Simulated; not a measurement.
# NaLi5H4, r2SCAN: a self-consistent calculation at fixed positions

Program: an electronic-structure code (development build), plane waves with its own PAW datasets. The cell is a known structure type with other elements put in, then strained and with its atoms displaced. It was generated, and needn't be a real material.

## Input

Lengths are in Å, energies in eV and positions fractional. Keys for the starting density, mixing and convergence are left out.

```yaml
crystal:
  lattice:
    - [3.997864, 0.015699, 0.002452]
    - [-1.985336, 3.412202, -0.011365]
    - [-1.988895, 1.105886, 8.854424]
  atoms:
    - { symbol: Na, position: [0.479913, 0.518895, 0.525736] }
    - { symbol: Li, position: [0.565433, 0.390983, 0.779491] }
    - { symbol: Li, position: [0.96583, 0.042816, 0.832382] }
    - { symbol: H, position: [0.799473, 0.293998, 0.299915] }
    - { symbol: H, position: [0.746511, 0.347713, 0.043521] }
    - { symbol: Li, position: [0.882652, 0.126551, 0.550471] }
    - { symbol: H, position: [0.273346, 0.817382, 0.671966] }
    - { symbol: Li, position: [0.022697, 0.943878, 0.162059] }
    - { symbol: H, position: [0.310811, 0.715915, 0.940878] }
    - { symbol: Li, position: [0.081567, 0.796761, 0.414498] }
kpoints:
  mp_grid: { grid: [5, 5, 2], shift: [0.0, 0.0, 0.5] }
magnetization:
  spin_polarized: false
scf:
  occupations: { method: fermi_dirac }
  lower_state_search: "off"
hamiltonian:
  pseudopotentials: { kind: paw }
  xc: r2scan
basis:
  ecutwfc: 500
```

## Result

- Free energy: -2571.6196 eV per cell, -257.1620 eV per atom (its zero depends on the PAW datasets)
- Energy extrapolated to zero smearing: -2571.5833 eV per cell
- Valence electrons: 28
- k-points at the start of the run: 25
- Spin: not polarised

Electrons near each atom are the smooth valence density's integral over a sphere (radii in Å: Na 1.40, Li 1.40, H 0.66). The spheres may overlap, only waves up to 11 Å⁻¹ are summed, and the values aren't ionic charges.

| Atom | Electrons |
|---|---|
| Na 1 | 8.61 |
| Li 2 | 2.61 |
| Li 3 | 2.55 |
| H 4 | 0.54 |
| H 5 | 0.56 |
| Li 6 | 2.94 |
| H 7 | 0.53 |
| Li 8 | 2.28 |
| H 9 | 0.54 |
| Li 10 | 2.73 |

Long-wave Fourier components of the smooth valence density, as its integral over the cell times exp(-iG·r), in electrons:

| h k l | d, Å | Re | Im |
|---|---|---|---|
| 0 0 1 | 8.859 | -8.97 | 3.66 |
| 0 0 2 | 4.429 | 6.20 | -1.21 |
| 1 0 0 | 3.433 | -1.96 | 0.55 |
| 1 -1 -1 | 3.409 | -3.41 | -4.48 |
| 0 1 0 | 3.394 | -3.43 | 0.19 |
| 1 0 -1 | 3.353 | 5.30 | 4.40 |
| 1 -1 0 | 3.333 | 7.62 | -0.14 |
| 0 1 1 | 3.307 | 7.36 | -2.78 |
| 1 0 1 | 3.069 | 4.80 | -2.62 |
| 1 -1 -2 | 3.050 | 2.06 | 5.64 |
| 0 1 -1 | 3.048 | 4.11 | 0.48 |
| 0 0 3 | 2.953 | -9.06 | 1.41 |
| 1 0 -2 | 2.904 | -5.20 | -2.92 |
| 1 -1 1 | 2.893 | -6.52 | 0.08 |

This state isn't known to be the ground state.
